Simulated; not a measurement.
# O10Sr2CsTa3, PBEsol: a self-consistent calculation at fixed positions

Program: an electronic-structure code (development build), plane waves with its own PAW datasets. The cell is strained, with displaced atoms. It was generated, and needn't be a real material.

## Input

Lengths are in Å, energies in eV and positions fractional. Keys for the starting density, mixing and convergence are left out.

```yaml
crystal:
  lattice:
    - [3.87394262, 0.03618667, -0.02710442]
    - [0.03618667, 3.82666032, -0.04355763]
    - [-0.10799989, -0.17355912, 15.49318205]
  atoms:
    - { symbol: O, position: [0.01007973, 0.50591171, 0.25660831] }
    - { symbol: O, position: [0.49901227, 0.00267977, 0.25606878] }
    - { symbol: O, position: [0.00552017, 0.49882357, 0.74446095] }
    - { symbol: O, position: [0.49957442, 0.9922449, 0.74307802] }
    - { symbol: Sr, position: [0.49542408, 0.49570422, 0.14512131] }
    - { symbol: Sr, position: [0.50070374, 0.50369968, 0.85551354] }
    - { symbol: O, position: [0.99376024, 0.99223634, 0.3950453] }
    - { symbol: O, position: [0.99156703, 0.99140941, 0.60414412] }
    - { symbol: Cs, position: [0.49250511, 0.49204204, 0.50013213] }
    - { symbol: Ta, position: [0.98907363, 0.99633883, 0.28401157] }
    - { symbol: Ta, position: [0.00560624, 0.99175424, 0.71628159] }
    - { symbol: O, position: [0.99545306, 0.9984369, 0.12799234] }
    - { symbol: O, position: [0.00931907, 0.00420151, 0.87252821] }
    - { symbol: O, position: [0.99931352, 0.49966938, 0.00029758] }
    - { symbol: O, position: [0.49601349, 0.00097354, 0.00029161] }
    - { symbol: Ta, position: [0.0009602, 0.00449969, 0.00110874] }
kpoints:
  mp_grid: { grid: [5, 5, 2], shift: [0.5, 0.5, 0.0] }
magnetization:
  spin_polarized: false
scf:
  occupations: { method: fermi_dirac, width: 0.0292 }
  lower_state_search: "off"
hamiltonian:
  pseudopotentials: { kind: paw }
  xc: pbesol
basis:
  ecutwfc: 420
```

## Result

- Free energy: -47619.9527 eV per cell, -2976.2470 eV per atom (its zero depends on the PAW datasets)
- Energy extrapolated to zero smearing: -47619.9527 eV per cell
- Valence electrons: 128
- k-points at the start of the run: 26
- Spin: not polarised

Electrons near each atom are the smooth valence density's integral over a sphere (radii in Å: O 0.95, Sr 1.40, Cs 1.40, Ta 1.40). The spheres may overlap, only waves up to 11 Å⁻¹ are summed, and the values aren't ionic charges.

| Atom | Electrons |
|---|---|
| O 1 | 5.82 |
| O 2 | 5.80 |
| O 3 | 5.82 |
| O 4 | 5.80 |
| Sr 5 | 8.10 |
| Sr 6 | 8.09 |
| O 7 | 5.79 |
| O 8 | 5.77 |
| Cs 9 | 6.69 |
| Ta 10 | 12.45 |
| Ta 11 | 12.37 |
| O 12 | 5.72 |
| O 13 | 5.71 |
| O 14 | 5.86 |
| O 15 | 5.84 |
| Ta 16 | 12.37 |

Long-wave Fourier components of the smooth valence density, as the integral over the cell of the density times exp(-iG·r), in electrons:

| h k l | d, Å | Re | Im |
|---|---|---|---|
| 0 0 1 | 15.489 | 20.3 | -0.15 |
| 0 0 2 | 7.745 | -15.2 | -0.12 |
| 0 0 3 | 5.163 | 11.8 | -0.12 |
| 1 0 0 | 3.873 | 28.6 | -0.47 |
| 0 0 4 | 3.872 | 24.1 | -0.33 |
| 0 1 0 | 3.825 | 28.5 | 0.86 |
| 1 0 -1 | 3.770 | 0.03 | -0.50 |
| 1 0 1 | 3.745 | 1.58 | -0.62 |
| 0 1 -1 | 3.733 | 1.17 | -0.59 |
| 0 1 1 | 3.695 | 0.28 | -0.78 |
| 1 0 -2 | 3.483 | -5.11 | 0.07 |
| 0 1 -2 | 3.461 | -5.09 | -0.95 |
| 1 0 2 | 3.445 | -4.99 | 0.16 |
| 0 1 2 | 3.400 | -4.91 | -1.29 |

This state isn't known to be the ground state.
